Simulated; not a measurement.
# Al2V4O8, PBE +U: a self-consistent calculation at fixed positions

Program: an electronic-structure code (development build), plane waves with its own PAW datasets. The cell is strained, with displaced atoms. It was generated, and needn't be a real material.

## Input

Lengths are in Å, energies in eV and positions fractional. Keys for the starting density, mixing and convergence are left out.

```yaml
crystal:
  lattice:
    - [-0.085111, 3.902059, 4.125125]
    - [4.09174, -0.1111, 4.151114]
    - [4.202105, 4.038414, -0.221466]
  atoms:
    - { symbol: Al, position: [0.003967, 0.009783, 0.95674] }
    - { symbol: Al, position: [0.238638, 0.249383, 0.238745] }
    - { symbol: V, position: [0.611869, 0.620406, 0.610003] }
    - { symbol: V, position: [0.110936, 0.647021, 0.618798] }
    - { symbol: V, position: [0.6237, 0.602938, 0.117398] }
    - { symbol: V, position: [0.62446, 0.134869, 0.602072] }
    - { symbol: O, position: [0.363372, 0.386728, 0.354932] }
    - { symbol: O, position: [0.339964, 0.906622, 0.897341] }
    - { symbol: O, position: [0.38849, 0.378314, 0.859996] }
    - { symbol: O, position: [0.856366, 0.382539, 0.86018] }
    - { symbol: O, position: [0.840145, 0.432872, 0.352683] }
    - { symbol: O, position: [0.874551, 0.854238, 0.913327] }
    - { symbol: O, position: [0.379335, 0.854687, 0.395142] }
    - { symbol: O, position: [0.873277, 0.860288, 0.377736] }
kpoints:
  mp_grid: { grid: [4, 4, 4], shift: [0.5, 0.0, 0.5] }
magnetization:
  spin_polarized: true
scf:
  occupations: { method: fermi_dirac }
hamiltonian:
  pseudopotentials: { kind: paw }
  xc: pbe
  hubbard:
    projectors: all-electron-ortho-atomic
    sites: [{ species: V, l: d, u: 6.29, j: 0.6 }]
basis:
  ecutwfc: 420
```

## Result

- Free energy: -17263.2531 eV per cell, -1233.0895 eV per atom (its zero depends on the PAW datasets)
- Energy extrapolated to zero smearing: -17263.2531 eV per cell
- Valence electrons: 106
- k-points at the start of the run: 32
- Spin: collinear
- Total spin moment of the cell: about 0.0 μB

Electrons near each atom are the smooth valence density's integral over a sphere (radii in Å: Al 1.40, V 1.40, O 0.95). The spheres may overlap, only waves up to 11 Å⁻¹ are summed, and the values aren't ionic charges. The spin moments are the program's own, from other spheres that don't overlap.

| Atom | Electrons | Spin moment, μB |
|---|---|---|
| Al 1 | 5.11 | 0.00 |
| Al 2 | 3.31 | 0.00 |
| V 3 | 13.17 | -1.40 |
| V 4 | 12.72 | -2.01 |
| V 5 | 12.74 | 1.42 |
| V 6 | 12.41 | 2.14 |
| O 7 | 5.85 | 0.01 |
| O 8 | 5.86 | 0.00 |
| O 9 | 5.81 | 0.00 |
| O 10 | 5.86 | 0.01 |
| O 11 | 5.90 | -0.01 |
| O 12 | 5.91 | -0.01 |
| O 13 | 5.88 | -0.01 |
| O 14 | 5.79 | 0.00 |

Long-wave Fourier components of the smooth valence density, as the integral over the cell of the density times exp(-iG·r), in electrons:

| h k l | d, Å | Re | Im |
|---|---|---|---|
| 0 0 1 | 4.971 | -14.1 | 11.0 |
| 0 1 0 | 4.805 | -16.2 | 15.2 |
| 1 0 0 | 4.756 | -13.9 | 13.9 |
| 1 1 1 | 4.634 | -11.6 | -12.1 |
| 1 1 0 | 4.240 | 3.28 | 0.53 |
| 0 1 1 | 4.186 | 1.90 | -0.38 |
| 1 0 1 | 4.021 | 3.60 | 0.15 |
| 1 0 -1 | 3.050 | 1.10 | -1.46 |
| 0 1 -1 | 3.008 | 0.18 | -3.44 |
| 1 2 1 | 2.913 | -0.12 | -4.25 |
| 1 1 2 | 2.906 | 1.47 | -2.32 |
| 1 -1 0 | 2.894 | 1.67 | -7.91 |
| 2 1 1 | 2.834 | 0.67 | -1.35 |
| 1 1 -1 | 2.620 | 9.35 | -12.4 |

This state isn't known to be the ground state.
